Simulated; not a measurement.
# Se16Cu4V4K8, r2SCAN: a self-consistent calculation at fixed positions

Program: an electronic-structure code (development build), plane waves with its own PAW datasets. The cell is a slab in vacuum. It was generated, and needn't be a real material.

## Input

Lengths are in Å, energies in eV and positions fractional. Keys for the starting density, mixing and convergence are left out.

```yaml
crystal:
  lattice:
    - [5.695755, 0.0, 0.0]
    - [0.276661, 14.073726, 0.0]
    - [0.0, 0.0, 27.16996408]
  atoms:
    - { symbol: Se, position: [0.543874, 0.155419, 0.3164464] }
    - { symbol: Se, position: [0.036044, 0.392245, 0.52673708] }
    - { symbol: Se, position: [0.003508, 0.24264, 0.38453225] }
    - { symbol: Se, position: [0.511057, 0.480075, 0.59937964] }
    - { symbol: Se, position: [0.607255, 0.425352, 0.34599088] }
    - { symbol: Se, position: [0.04239, 0.650565, 0.5595312] }
    - { symbol: Se, position: [0.484838, 0.571807, 0.47703322] }
    - { symbol: Se, position: [0.025446, 0.784836, 0.68715454] }
    - { symbol: Se, position: [0.275682, 0.918607, 0.33887703] }
    - { symbol: Se, position: [0.747442, 0.150329, 0.55589924] }
    - { symbol: Se, position: [0.30081, 0.058894, 0.46944316] }
    - { symbol: Se, position: [0.782398, 0.29183, 0.68196231] }
    - { symbol: Se, position: [0.248169, 0.662432, 0.31284546] }
    - { symbol: Se, position: [0.733544, 0.880521, 0.51443688] }
    - { symbol: Se, position: [0.798846, 0.75305, 0.39769014] }
    - { symbol: Se, position: [0.301923, 0.9713, 0.59933018] }
    - { symbol: Cu, position: [0.297363, 0.297605, 0.33052402] }
    - { symbol: Cu, position: [0.768351, 0.529863, 0.54204631] }
    - { symbol: Cu, position: [0.526004, 0.808448, 0.33523752] }
    - { symbol: Cu, position: [0.033681, 0.024219, 0.54092956] }
    - { symbol: V, position: [0.79544, 0.292276, 0.32637225] }
    - { symbol: V, position: [0.289855, 0.503209, 0.53703015] }
    - { symbol: V, position: [0.998114, 0.790441, 0.32657431] }
    - { symbol: V, position: [0.511526, 0.021841, 0.52892531] }
    - { symbol: K, position: [0.515487, 0.311326, 0.46144983] }
    - { symbol: K, position: [0.982699, 0.52602, 0.6679853] }
    - { symbol: K, position: [0.029546, 0.52506, 0.40988387] }
    - { symbol: K, position: [0.50401, 0.743576, 0.61217367] }
    - { symbol: K, position: [0.801999, 0.027662, 0.40140007] }
    - { symbol: K, position: [0.250064, 0.221489, 0.6133206] }
    - { symbol: K, position: [0.269181, 0.806815, 0.46650036] }
    - { symbol: K, position: [0.772392, 0.026496, 0.66947933] }
kpoints:
  mp_grid: { grid: [3, 2, 1], shift: [0.5, 0.5, 0.0] }
magnetization:
  spin_polarized: false
scf:
  occupations: { method: cold, width: 0.0835 }
  lower_state_search: "off"
hamiltonian:
  pseudopotentials: { kind: paw }
  xc: r2scan
efield:
  axis: 3
  dipole_correction: true
basis:
  ecutwfc: 500
```

## Result

- Free energy: -138202.9562 eV per cell, -4318.8424 eV per atom (its zero depends on the PAW datasets)
- Energy extrapolated to zero smearing: -138202.9442 eV per cell
- Valence electrons: 456
- k-points at the start of the run: 3
- Spin: not polarised

Electrons near each atom are the smooth valence density's integral over a sphere (radii in Å: Se 1.40, Cu 1.40, V 1.40, K 1.40). The spheres may overlap, only waves up to 11 Å⁻¹ are summed, and the values aren't ionic charges.

| Atom | Electrons |
|---|---|
| Se 1 | 14.99 |
| Se 2 | 15.23 |
| Se 3 | 15.31 |
| Se 4 | 15.31 |
| Se 5 | 15.14 |
| Se 6 | 15.01 |
| Se 7 | 15.20 |
| Se 8 | 14.73 |
| Se 9 | 15.25 |
| Se 10 | 15.07 |
| Se 11 | 15.33 |
| Se 12 | 14.76 |
| Se 13 | 14.99 |
| Se 14 | 15.03 |
| Se 15 | 15.08 |
| Se 16 | 15.11 |
| Cu 17 | 18.43 |
| Cu 18 | 18.77 |
| Cu 19 | 18.75 |
| Cu 20 | 18.56 |
| V 21 | 12.54 |
| V 22 | 12.86 |
| V 23 | 12.12 |
| V 24 | 12.67 |
| K 25 | 7.81 |
| K 26 | 7.80 |
| K 27 | 7.81 |
| K 28 | 7.81 |
| K 29 | 7.80 |
| K 30 | 7.80 |
| K 31 | 7.82 |
| K 32 | 7.79 |

Long-wave Fourier components of the smooth valence density, as its integral over the cell times exp(-iG·r), in electrons:

| h k l | d, Å | Re | Im |
|---|---|---|---|
| 0 0 1 | 27.170 | -333 | -45.5 |
| 0 1 0 | 14.074 | 2.27 | 2.98 |
| 0 0 2 | 13.585 | 81.8 | 26.7 |
| 0 1 1 | 12.497 | -2.41 | -7.61 |
| 0 1 -1 | 12.497 | 0.22 | 1.95 |
| 0 1 2 | 9.774 | -0.83 | 10.2 |
| 0 1 -2 | 9.774 | -1.34 | -3.30 |
| 0 0 3 | 9.057 | 72.4 | 51.9 |
| 0 1 3 | 7.616 | 4.36 | -10.7 |
| 0 1 -3 | 7.616 | -1.15 | 0.05 |
| 0 2 0 | 7.037 | 2.48 | 14.3 |
| 0 2 1 | 6.812 | -18.5 | 56.1 |
| 0 2 -1 | 6.812 | -56.3 | -53.5 |
| 0 0 4 | 6.793 | -37.4 | -122 |

This state isn't known to be the ground state.
